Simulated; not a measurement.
# Si2I6, PBEsol: a self-consistent calculation at fixed positions

Program: an electronic-structure code (development build), plane waves with its own PAW datasets. The cell is a known structure type with other elements put in, at an estimated volume. It was generated, and needn't be a real material.

## Input

Lengths are in Å, energies in eV and positions fractional. Keys for the starting density, mixing and convergence are left out.

```yaml
crystal:
  lattice:
    - [7.233649, 0.0, 0.0]
    - [-3.616824, 6.264527, 0.0]
    - [0.0, 0.0, 7.619911]
  atoms:
    - { symbol: Si, position: [0.3333, 0.6667, 0.25] }
    - { symbol: Si, position: [0.6666, 0.3333, 0.75] }
    - { symbol: I, position: [0.0393, 0.357, 0.25] }
    - { symbol: I, position: [0.6823, 0.0393, 0.75] }
    - { symbol: I, position: [0.643, 0.6823, 0.25] }
    - { symbol: I, position: [0.9607, 0.643, 0.75] }
    - { symbol: I, position: [0.3177, 0.9607, 0.25] }
    - { symbol: I, position: [0.357, 0.3177, 0.75] }
kpoints:
  mp_grid: { grid: [3, 3, 3], shift: [0.0, 0.0, 0.5] }
magnetization:
  spin_polarized: false
scf:
  occupations: { method: fermi_dirac, width: 0.0679 }
  lower_state_search: "off"
hamiltonian:
  pseudopotentials: { kind: paw }
  xc: pbesol
basis:
  ecutwfc: 420
```

## Result

- Free energy: -45832.4712 eV per cell, -5729.0589 eV per atom (its zero depends on the PAW datasets)
- Energy extrapolated to zero smearing: -45832.3980 eV per cell
- Valence electrons: 110
- k-points at the start of the run: 10
- Spin: not polarised

Electrons near each atom are the smooth valence density's integral over a sphere (radii in Å: Si 1.40, I 1.40). The spheres may overlap, only waves up to 11 Å⁻¹ are summed, and the values aren't ionic charges.

| Atom | Electrons |
|---|---|
| Si 1 | 4.32 |
| Si 2 | 4.32 |
| I 3 | 15.25 |
| I 4 | 15.26 |
| I 5 | 15.25 |
| I 6 | 15.25 |
| I 7 | 15.26 |
| I 8 | 15.25 |

Long-wave Fourier components of the smooth valence density, as its integral over the cell times exp(-iG·r), in electrons:

| h k l | d, Å | Re | Im |
|---|---|---|---|
| 0 1 0 | 6.264 | -4.92 | 0.00 |
| 1 0 0 | 6.264 | -4.93 | 0.00 |
| 1 -1 0 | 6.264 | -4.93 | 0.00 |
| 0 1 1 | 4.839 | 14.3 | 0.00 |
| 0 1 -1 | 4.839 | -14.3 | 0.00 |
| 1 0 1 | 4.839 | -14.3 | 0.00 |
| 1 0 -1 | 4.839 | 14.3 | 0.00 |
| 1 -1 1 | 4.839 | 14.3 | 0.00 |
| 1 -1 -1 | 4.839 | -14.3 | 0.00 |
| 0 0 2 | 3.810 | -75.2 | 0.00 |
| 1 1 0 | 3.617 | -30.0 | 0.00 |
| 1 -2 0 | 3.617 | -30.0 | 0.00 |
| 2 -1 0 | 3.617 | -30.0 | 0.00 |
| 1 1 1 | 3.267 | -53.7 | 0.00 |

This state isn't known to be the ground state.
